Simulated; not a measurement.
# Se4Ni2Na2, PBE with spin-orbit coupling: a self-consistent calculation at fixed positions

Program: an electronic-structure code (development build), plane waves with its own PAW datasets. The cell is a known structure type with other elements put in, at an estimated volume. It was generated, and needn't be a real material.

## Input

Lengths are in Å, energies in eV and positions fractional. Keys for the starting density, mixing and convergence are left out.

```yaml
crystal:
  lattice:
    - [1.681643, 2.912687, 0.0]
    - [-1.681643, 2.912687, 0.0]
    - [0.0, 0.0, 14.867735]
  atoms:
    - { symbol: Se, position: [0.3333, 0.3334, 0.141] }
    - { symbol: Se, position: [0.6666, 0.6667, 0.641] }
    - { symbol: Se, position: [0.3333, 0.3334, 0.359] }
    - { symbol: Se, position: [0.6667, 0.6667, 0.859] }
    - { symbol: Ni, position: [0.0, 0.0, 0.25], spin: 2, spin_axis: [0.0, 0.0, 1.0] }
    - { symbol: Ni, position: [0.0, 0.0, 0.75], spin: 2, spin_axis: [0.0, 0.0, 1.0] }
    - { symbol: Na, position: [0.0, 0.0, 0.0] }
    - { symbol: Na, position: [0.0, 0.0, 0.5] }
kpoints:
  mp_grid: { grid: [6, 6, 2], shift: [0.0, 0.0, 0.0] }
magnetization:
  noncollinear: true
  spin_orbit: true
scf:
  occupations: { method: fermi_dirac }
hamiltonian:
  pseudopotentials: { kind: paw_fr }
  xc: pbe
basis:
  ecutwfc: 420
```

## Result

- Free energy: -36532.1923 eV per cell, -4566.5240 eV per atom (its zero depends on the PAW datasets)
- Energy extrapolated to zero smearing: -36532.0922 eV per cell
- Valence electrons: 118
- k-points at the start of the run: 42
- Spin: spinor wavefunctions, with every site's spin moment under 0.01 μB

Electrons near each atom are the smooth valence density's integral over a sphere (radii in Å: Se 1.40, Ni 1.38, Na 1.40). The spheres may overlap, only waves up to 11 Å⁻¹ are summed, and the values aren't ionic charges.

| Atom | Electrons |
|---|---|
| Se 1 | 15.01 |
| Se 2 | 15.01 |
| Se 3 | 15.01 |
| Se 4 | 15.01 |
| Ni 5 | 17.54 |
| Ni 6 | 17.54 |
| Na 7 | 8.39 |
| Na 8 | 8.39 |

Long-wave Fourier components of the smooth valence density, as its integral over the cell times exp(-iG·r), in electrons:

| h k l | d, Å | Re | Im |
|---|---|---|---|
| 0 0 2 | 7.434 | -29.3 | 0.00 |
| 0 0 4 | 3.717 | -1.26 | 0.00 |
| 0 1 0 | 2.913 | 18.6 | 0.01 |
| 1 1 0 | 2.913 | 18.6 | 0.00 |
| 1 0 0 | 2.913 | 18.6 | 0.00 |
| 0 1 1 | 2.858 | -28.2 | 0.01 |
| 0 1 -1 | 2.858 | 28.2 | -0.01 |
| 1 1 1 | 2.858 | 28.2 | 0.00 |
| 1 1 -1 | 2.858 | -28.2 | 0.01 |
| 1 0 1 | 2.858 | -28.2 | 0.00 |
| 1 0 -1 | 2.858 | 28.2 | 0.01 |
| 0 1 2 | 2.712 | -9.00 | 0.00 |
| 0 1 -2 | 2.712 | -9.00 | 0.00 |
| 1 1 2 | 2.712 | -9.01 | -0.01 |

This state isn't known to be the ground state.
